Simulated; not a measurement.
# In8Eu2, PBE: a self-consistent calculation at fixed positions

Program: an electronic-structure code (development build), plane waves with its own PAW datasets. The cell matches entry 8103656 of the Crystallography Open Database, at 0.995 times its volume per atom.

## Input

Lengths are in Å, energies in eV and positions fractional. Keys for the starting density, mixing and convergence are left out.

```yaml
crystal:
  lattice:
    - [0.0, 5.08976, 0.0]
    - [5.953193, -2.54488, 0.0]
    - [-1.860273, 2.54488, -8.956221]
  atoms:
    - { symbol: In, position: [0.1536, 0.9606, 0.6534] }
    - { symbol: In, position: [0.8464, 0.0394, 0.3466] }
    - { symbol: In, position: [0.4227, 0.2696, 0.4242] }
    - { symbol: In, position: [0.5773, 0.7304, 0.5758] }
    - { symbol: In, position: [0.4382, 0.773, 0.8966] }
    - { symbol: In, position: [0.5618, 0.227, 0.1034] }
    - { symbol: Eu, position: [0.1651, 0.6234, 0.2932] }
    - { symbol: Eu, position: [0.8349, 0.3766, 0.7068] }
    - { symbol: In, position: [0.1546, 0.2579, 0.9487] }
    - { symbol: In, position: [0.8454, 0.7421, 0.0513] }
kpoints:
  mp_grid: { grid: [4, 3, 2], shift: [0.5, 0.0, 0.0] }
magnetization:
  spin_polarized: false
scf:
  occupations: { method: fermi_dirac }
  lower_state_search: "off"
hamiltonian:
  pseudopotentials: { kind: paw }
  xc: pbe
basis:
  ecutwfc: 420
```

## Result

- Free energy: -62305.0447 eV per cell, -6230.5045 eV per atom (its zero depends on the PAW datasets)
- Energy extrapolated to zero smearing: -62304.1280 eV per cell
- Valence electrons: 138
- k-points at the start of the run: 12
- Spin: not polarised

Electrons near each atom are the smooth valence density's integral over a sphere (radii in Å: In 1.40, Eu 1.40). The spheres may overlap, only waves up to 11 Å⁻¹ are summed, and the values aren't ionic charges.

| Atom | Electrons |
|---|---|
| In 1 | 11.50 |
| In 2 | 11.50 |
| In 3 | 11.55 |
| In 4 | 11.55 |
| In 5 | 11.48 |
| In 6 | 11.48 |
| Eu 7 | 14.69 |
| Eu 8 | 14.69 |
| In 9 | 11.48 |
| In 10 | 11.48 |

Long-wave Fourier components of the smooth valence density, as its integral over the cell times exp(-iG·r), in electrons:

| h k l | d, Å | Re | Im |
|---|---|---|---|
| 0 0 1 | 8.956 | -1.49 | 0.00 |
| 0 1 0 | 5.829 | 0.51 | 0.00 |
| 0 1 -1 | 5.415 | -1.17 | 0.00 |
| 1 0 0 | 4.606 | -0.57 | 0.00 |
| 1 -1 1 | 4.606 | -0.56 | 0.00 |
| 0 1 1 | 4.486 | -4.21 | 0.00 |
| 0 0 2 | 4.478 | 4.15 | 0.00 |
| 1 -1 0 | 4.427 | -0.35 | 0.00 |
| 1 0 1 | 4.427 | -0.36 | 0.00 |
| 0 1 -2 | 3.962 | 2.63 | 0.00 |
| 1 0 -1 | 3.830 | 3.36 | 0.00 |
| 1 -1 2 | 3.830 | 3.37 | 0.00 |
| 1 0 2 | 3.539 | -0.47 | 0.00 |
| 1 -1 -1 | 3.539 | -0.47 | 0.00 |

This state isn't known to be the ground state.
